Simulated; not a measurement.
# NaLuSe2, r2SCAN with spin-orbit coupling: a self-consistent calculation at fixed positions

Program: an electronic-structure code (development build), plane waves with its own PAW datasets. The cell is a known structure type with other elements put in, at an estimated volume. It was generated, and needn't be a real material.

## Input

Lengths are in Å, energies in eV and positions fractional. Keys for the starting density, mixing and convergence are left out.

```yaml
crystal:
  lattice:
    - [4.105911, 0.0, 0.0]
    - [-2.052955, 3.555824, 0.0]
    - [-2.052955, 1.185275, 7.305452]
  atoms:
    - { symbol: Na, position: [0.0, 0.0, 0.0] }
    - { symbol: Lu, position: [0.5, 0.5, 0.5] }
    - { symbol: Se, position: [0.2401, 0.7599, 0.7203] }
    - { symbol: Se, position: [0.7599, 0.2401, 0.2797] }
kpoints:
  mp_grid: { grid: [5, 5, 3], shift: [0.0, 0.0, 0.0] }
magnetization:
  noncollinear: true
  spin_orbit: true
scf:
  occupations: { method: fermi_dirac }
hamiltonian:
  pseudopotentials: { kind: paw_fr }
  xc: r2scan
basis:
  ecutwfc: 500
```

## Result

- Free energy: -27164.7487 eV per cell, -6791.1872 eV per atom (its zero depends on the PAW datasets)
- Energy extrapolated to zero smearing: -27164.7487 eV per cell
- Valence electrons: 66
- k-points at the start of the run: 24
- Spin: spinor wavefunctions, with every site's spin moment under 0.01 μB

Electrons near each atom are the smooth valence density's integral over a sphere (radii in Å: Na 1.40, Lu 1.40, Se 1.40). The spheres may overlap, only waves up to 11 Å⁻¹ are summed, and the values aren't ionic charges.

| Atom | Electrons |
|---|---|
| Na 1 | 8.22 |
| Lu 2 | 22.69 |
| Se 3 | 15.13 |
| Se 4 | 15.13 |

Long-wave Fourier components of the smooth valence density, as its integral over the cell times exp(-iG·r), in electrons:

| h k l | d, Å | Re | Im |
|---|---|---|---|
| 0 0 1 | 7.306 | -20.2 | 0.00 |
| 0 0 2 | 3.653 | 3.13 | 0.00 |
| 0 1 0 | 3.510 | -10.0 | 0.00 |
| 1 -1 -1 | 3.510 | -10.0 | 0.00 |
| 1 0 0 | 3.510 | -10.0 | 0.00 |
| 0 1 1 | 3.382 | 1.78 | 0.00 |
| 1 0 -1 | 3.382 | 1.78 | 0.00 |
| 1 -1 0 | 3.382 | 1.78 | 0.00 |
| 0 1 -1 | 2.983 | 44.9 | 0.00 |
| 1 0 1 | 2.983 | 44.9 | 0.00 |
| 1 -1 -2 | 2.983 | 44.9 | 0.00 |
| 0 1 2 | 2.761 | -3.54 | 0.00 |
| 1 0 -2 | 2.761 | -3.54 | 0.00 |
| 1 -1 1 | 2.761 | -3.54 | 0.00 |

This state isn't known to be the ground state.
